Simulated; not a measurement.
# Rh2Sn2, a composed functional: a self-consistent calculation at fixed positions

Program: an electronic-structure code (development build), plane waves with its own PAW datasets. The cell matches entry 9008915 of the Crystallography Open Database, at 1.031 times its volume per atom.

## Input

Lengths are in Å, energies in eV and positions fractional. Keys for the starting density, mixing and convergence are left out.

```yaml
crystal:
  lattice:
    - [2.192269, 3.797121, 0.0]
    - [-2.192269, 3.797121, 0.0]
    - [0.0, 0.0, 5.612007]
  atoms:
    - { symbol: Rh, position: [0.0, 0.0, 0.0] }
    - { symbol: Rh, position: [0.0, 0.0, 0.5] }
    - { symbol: Sn, position: [0.33333, 0.33334, 0.25] }
    - { symbol: Sn, position: [0.66666, 0.66667, 0.75] }
kpoints:
  mp_grid: { grid: [5, 5, 3], shift: [0.0, 0.0, 0.5] }
magnetization:
  spin_polarized: false
scf:
  occupations: { method: fermi_dirac }
  lower_state_search: "off"
hamiltonian:
  pseudopotentials: { kind: paw }
  xc: { exchange: slater, correlation: pbe }
basis:
  ecutwfc: 420
```

## Result

- Free energy: -24101.6706 eV per cell, -6025.4176 eV per atom (its zero depends on the PAW datasets)
- Energy extrapolated to zero smearing: -24101.6238 eV per cell
- Valence electrons: 62
- k-points at the start of the run: 10
- Spin: not polarised

Electrons near each atom are the smooth valence density's integral over a sphere (radii in Å: Rh 1.40, Sn 1.40). The spheres may overlap, only waves up to 11 Å⁻¹ are summed, and the values aren't ionic charges.

| Atom | Electrons |
|---|---|
| Rh 1 | 16.04 |
| Rh 2 | 16.04 |
| Sn 3 | 12.10 |
| Sn 4 | 12.10 |

Long-wave Fourier components of the smooth valence density, as the integral over the cell of the density times exp(-iG·r), in electrons:

| h k l | d, Å | Re | Im |
|---|---|---|---|
| 1 1 0 | 3.797 | 15.5 | 0.00 |
| 0 1 0 | 3.797 | 15.5 | 0.00 |
| 1 0 0 | 3.797 | 15.5 | 0.00 |
| 1 0 1 | 3.145 | -14.5 | 0.00 |
| 1 0 -1 | 3.145 | 14.5 | 0.00 |
| 1 1 1 | 3.145 | 14.5 | 0.00 |
| 1 1 -1 | 3.145 | -14.5 | 0.00 |
| 0 1 1 | 3.145 | -14.5 | 0.00 |
| 0 1 -1 | 3.145 | 14.5 | 0.00 |
| 0 0 2 | 2.806 | 4.67 | 0.00 |
| 1 0 2 | 2.257 | 21.8 | 0.00 |
| 1 0 -2 | 2.257 | 21.8 | 0.00 |
| 1 1 2 | 2.257 | 21.8 | 0.00 |
| 1 1 -2 | 2.257 | 21.8 | 0.00 |

This state isn't known to be the ground state.
